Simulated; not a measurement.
# Tl2Ba3Cl2O4, r2SCAN: a self-consistent calculation at fixed positions

Program: an electronic-structure code (development build), plane waves with its own PAW datasets. The cell is a crystal's, with a point defect. It was generated, and needn't be a real material.

## Input

Lengths are in Å, energies in eV and positions fractional. Keys for the starting density, mixing and convergence are left out.

```yaml
crystal:
  lattice:
    - [-0.061869, 4.29372, 0.050851]
    - [4.258717, -0.061869, -0.046498]
    - [2.234002, 1.967654, -12.742612]
  atoms:
    - { symbol: Tl, position: [0.557544, 0.57615, 0.832688] }
    - { symbol: Tl, position: [0.417715, 0.343428, 0.177218] }
    - { symbol: Ba, position: [0.032104, 0.003622, 0.996027] }
    - { symbol: Ba, position: [0.169107, 0.228929, 0.657095] }
    - { symbol: Ba, position: [0.891484, 0.828456, 0.307225] }
    - { symbol: Cl, position: [0.7296, 0.670974, 0.58119] }
    - { symbol: Cl, position: [0.29073, 0.320637, 0.42669] }
    - { symbol: O, position: [0.475199, 0.55157, 0.014381] }
    - { symbol: O, position: [0.059179, 0.636952, 0.818728] }
    - { symbol: O, position: [0.366283, 0.907816, 0.180558] }
    - { symbol: O, position: [0.831816, 0.44488, 0.168625] }
kpoints:
  mp_grid: { grid: [4, 4, 2], shift: [0.5, 0.5, 0.0] }
magnetization:
  spin_polarized: true
scf:
  occupations: { method: methfessel_paxton, width: 0.0177 }
hamiltonian:
  pseudopotentials: { kind: paw }
  xc: r2scan
total_charge: 1
basis:
  ecutwfc: 500
```

## Result

- Free energy: -45268.8731 eV per cell, -4115.3521 eV per atom (its zero depends on the PAW datasets)
- Energy extrapolated to zero smearing: -45268.8732 eV per cell
- Valence electrons: 93
- k-points at the start of the run: 16
- Spin: collinear
- Total spin moment of the cell: about 0.0 μB

Electrons near each atom are the smooth valence density's integral over a sphere (radii in Å: Tl 1.40, Ba 1.40, Cl 1.28, O 0.95). The spheres may overlap, only waves up to 11 Å⁻¹ are summed, and the values aren't ionic charges. The spin moments are the program's own, from other spheres that don't overlap.

| Atom | Electrons | Spin moment, μB |
|---|---|---|
| Tl 1 | 11.35 | -0.01 |
| Tl 2 | 12.14 | 0.02 |
| Ba 3 | 7.29 | 0.00 |
| Ba 4 | 7.34 | -0.01 |
| Ba 5 | 7.39 | 0.00 |
| Cl 6 | 6.25 | 0.00 |
| Cl 7 | 6.23 | 0.00 |
| O 8 | 5.60 | 0.01 |
| O 9 | 5.58 | -0.02 |
| O 10 | 5.77 | 0.04 |
| O 11 | 5.77 | 0.06 |

Long-wave Fourier components of the smooth valence density, as its integral over the cell times exp(-iG·r), in electrons:

| h k l | d, Å | Re | Im |
|---|---|---|---|
| 0 0 1 | 12.740 | 14.4 | -6.58 |
| 0 0 2 | 6.370 | -11.1 | -7.13 |
| 1 0 0 | 4.248 | -7.14 | -5.73 |
| 0 0 3 | 4.247 | -13.8 | 4.45 |
| 1 0 1 | 4.216 | -8.96 | 3.05 |
| 0 1 1 | 4.213 | -13.1 | -2.99 |
| 0 1 0 | 4.184 | -18.1 | 2.77 |
| 1 0 -1 | 3.866 | -4.70 | -5.22 |
| 0 1 2 | 3.838 | -7.07 | -3.58 |
| 1 0 2 | 3.795 | -0.91 | 3.70 |
| 0 1 -1 | 3.774 | 2.58 | 10.1 |
| 1 0 -2 | 3.320 | 2.31 | -4.01 |
| 0 1 3 | 3.301 | 10.7 | 2.78 |
| 1 0 3 | 3.246 | 6.44 | 0.52 |

This state isn't known to be the ground state.
